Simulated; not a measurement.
# Ca4As2, PBE: a self-consistent calculation at fixed positions

Program: an electronic-structure code (development build), plane waves with its own PAW datasets. The cell is disordered. It was generated, and needn't be a real material.

## Input

Lengths are in Å, energies in eV and positions fractional. Keys for the starting density, mixing and convergence are left out.

```yaml
crystal:
  lattice:
    - [5.285839, -0.831985, -0.347174]
    - [0.216735, 6.284123, 0.381684]
    - [-0.558167, -0.312095, 5.171467]
  atoms:
    - { symbol: Ca, position: [0.884565, 0.644664, 0.277016] }
    - { symbol: Ca, position: [0.347458, 0.354935, 0.282064] }
    - { symbol: Ca, position: [0.975144, 0.07008, 0.635595] }
    - { symbol: Ca, position: [0.385535, 0.876593, 0.082138] }
    - { symbol: As, position: [0.808684, 0.204666, 0.103768] }
    - { symbol: As, position: [0.189623, 0.509733, 0.753] }
kpoints:
  mp_grid: { grid: [4, 3, 4], shift: [0.5, 0.0, 0.0] }
magnetization:
  spin_polarized: false
scf:
  occupations: { method: fermi_dirac }
  lower_state_search: "off"
hamiltonian:
  pseudopotentials: { kind: paw }
  xc: pbe
basis:
  ecutwfc: 420
```

## Result

- Free energy: -16981.7712 eV per cell, -2830.2952 eV per atom (its zero depends on the PAW datasets)
- Energy extrapolated to zero smearing: -16981.6877 eV per cell
- Valence electrons: 70
- k-points at the start of the run: 24
- Spin: not polarised

Electrons near each atom are the smooth valence density's integral over a sphere (radii in Å: Ca 1.40, As 1.40). The spheres may overlap, only waves up to 11 Å⁻¹ are summed, and the values aren't ionic charges.

| Atom | Electrons |
|---|---|
| Ca 1 | 8.53 |
| Ca 2 | 8.56 |
| Ca 3 | 8.50 |
| Ca 4 | 8.54 |
| As 5 | 14.12 |
| As 6 | 14.04 |

Long-wave Fourier components of the smooth valence density, as its integral over the cell times exp(-iG·r), in electrons:

| h k l | d, Å | Re | Im |
|---|---|---|---|
| 0 1 0 | 6.248 | -6.55 | -9.98 |
| 1 0 0 | 5.250 | 12.7 | -5.16 |
| 0 0 1 | 5.142 | 9.30 | -8.23 |
| 1 -1 0 | 4.297 | -8.68 | 16.3 |
| 0 1 -1 | 4.018 | 7.23 | 0.60 |
| 1 0 -1 | 4.013 | -19.3 | -3.85 |
| 0 1 1 | 3.925 | 0.99 | -6.31 |
| 1 1 0 | 3.789 | 5.39 | 9.09 |
| 1 -1 -1 | 3.504 | -3.01 | 3.44 |
| 1 0 1 | 3.407 | 7.77 | 11.6 |
| 1 1 -1 | 3.262 | 11.3 | -8.08 |
| 0 2 0 | 3.124 | 2.48 | -5.64 |
| 1 -1 1 | 3.123 | -29.1 | 5.20 |
| 1 1 1 | 2.875 | -0.05 | -3.30 |

This state isn't known to be the ground state.
